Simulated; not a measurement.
# Sn8Al4, a composed functional: a self-consistent calculation at fixed positions

Program: an electronic-structure code (development build), plane waves with its own PAW datasets. The cell is a known structure type with other elements put in, then strained and with its atoms displaced. It was generated, and needn't be a real material.

## Input

Lengths are in Å, energies in eV and positions fractional. Keys for the starting density, mixing and convergence are left out.

```yaml
crystal:
  lattice:
    - [-4.829613, 2.815479, -0.029341]
    - [0.050325, 2.802677, 9.566306]
    - [4.830735, 2.81742, 0.021247]
  atoms:
    - { symbol: Sn, position: [0.760278, 0.007698, 0.099682] }
    - { symbol: Sn, position: [0.204648, 0.992837, 0.844722] }
    - { symbol: Sn, position: [0.905924, 0.526064, 0.050473] }
    - { symbol: Sn, position: [0.56822, 0.522555, 0.333254] }
    - { symbol: Sn, position: [0.587223, 0.809972, 0.572603] }
    - { symbol: Sn, position: [0.455658, 0.16871, 0.407102] }
    - { symbol: Sn, position: [0.19384, 0.654817, 0.635347] }
    - { symbol: Sn, position: [0.318122, 0.334545, 0.817943] }
    - { symbol: Al, position: [0.836222, 0.244936, 0.831286] }
    - { symbol: Al, position: [0.145473, 0.750265, 0.107641] }
    - { symbol: Al, position: [0.87156, 0.248105, 0.339125] }
    - { symbol: Al, position: [0.589216, 0.7728, 0.099371] }
kpoints:
  mp_grid: { grid: [4, 2, 4], shift: [0.5, 0.0, 0.0] }
magnetization:
  spin_polarized: false
scf:
  occupations: { method: fermi_dirac }
  lower_state_search: "off"
hamiltonian:
  pseudopotentials: { kind: paw }
  xc:
    exchange: { pbe: { weight: 1.0, kappa: 0.531, mu: 0.189 } }
    correlation: pbe
basis:
  ecutwfc: 420
```

## Result

- Free energy: -50056.1905 eV per cell, -4171.3492 eV per atom (its zero depends on the PAW datasets)
- Energy extrapolated to zero smearing: -50056.1016 eV per cell
- Valence electrons: 124
- k-points at the start of the run: 16
- Spin: not polarised

Electrons near each atom are the smooth valence density's integral over a sphere (radii in Å: Sn 1.40, Al 1.40). The spheres may overlap, only waves up to 11 Å⁻¹ are summed, and the values aren't ionic charges.

| Atom | Electrons |
|---|---|
| Sn 1 | 12.35 |
| Sn 2 | 12.38 |
| Sn 3 | 12.26 |
| Sn 4 | 12.32 |
| Sn 5 | 12.32 |
| Sn 6 | 12.29 |
| Sn 7 | 12.26 |
| Sn 8 | 12.25 |
| Al 9 | 2.13 |
| Al 10 | 2.30 |
| Al 11 | 2.09 |
| Al 12 | 2.45 |

Long-wave Fourier components of the smooth valence density, as its integral over the cell times exp(-iG·r), in electrons:

| h k l | d, Å | Re | Im |
|---|---|---|---|
| 0 1 0 | 9.570 | -2.02 | 4.20 |
| 1 0 -1 | 4.830 | -4.91 | -2.03 |
| 0 2 0 | 4.785 | 13.4 | -8.82 |
| 1 0 0 | 4.724 | -16.2 | -4.41 |
| 0 1 1 | 4.720 | -0.80 | -3.26 |
| 0 0 1 | 4.714 | 0.72 | 4.83 |
| 1 1 0 | 4.707 | -9.61 | 6.96 |
| 1 -1 -1 | 4.330 | 3.13 | -4.07 |
| 1 1 -1 | 4.294 | -3.55 | 1.96 |
| 1 -1 0 | 3.883 | 2.23 | -3.98 |
| 0 2 1 | 3.875 | 14.0 | -5.89 |
| 0 1 -1 | 3.864 | 8.24 | -11.4 |
| 1 2 0 | 3.854 | 11.2 | 8.74 |
| 1 -2 -1 | 3.417 | -10.4 | 3.37 |

This state isn't known to be the ground state.
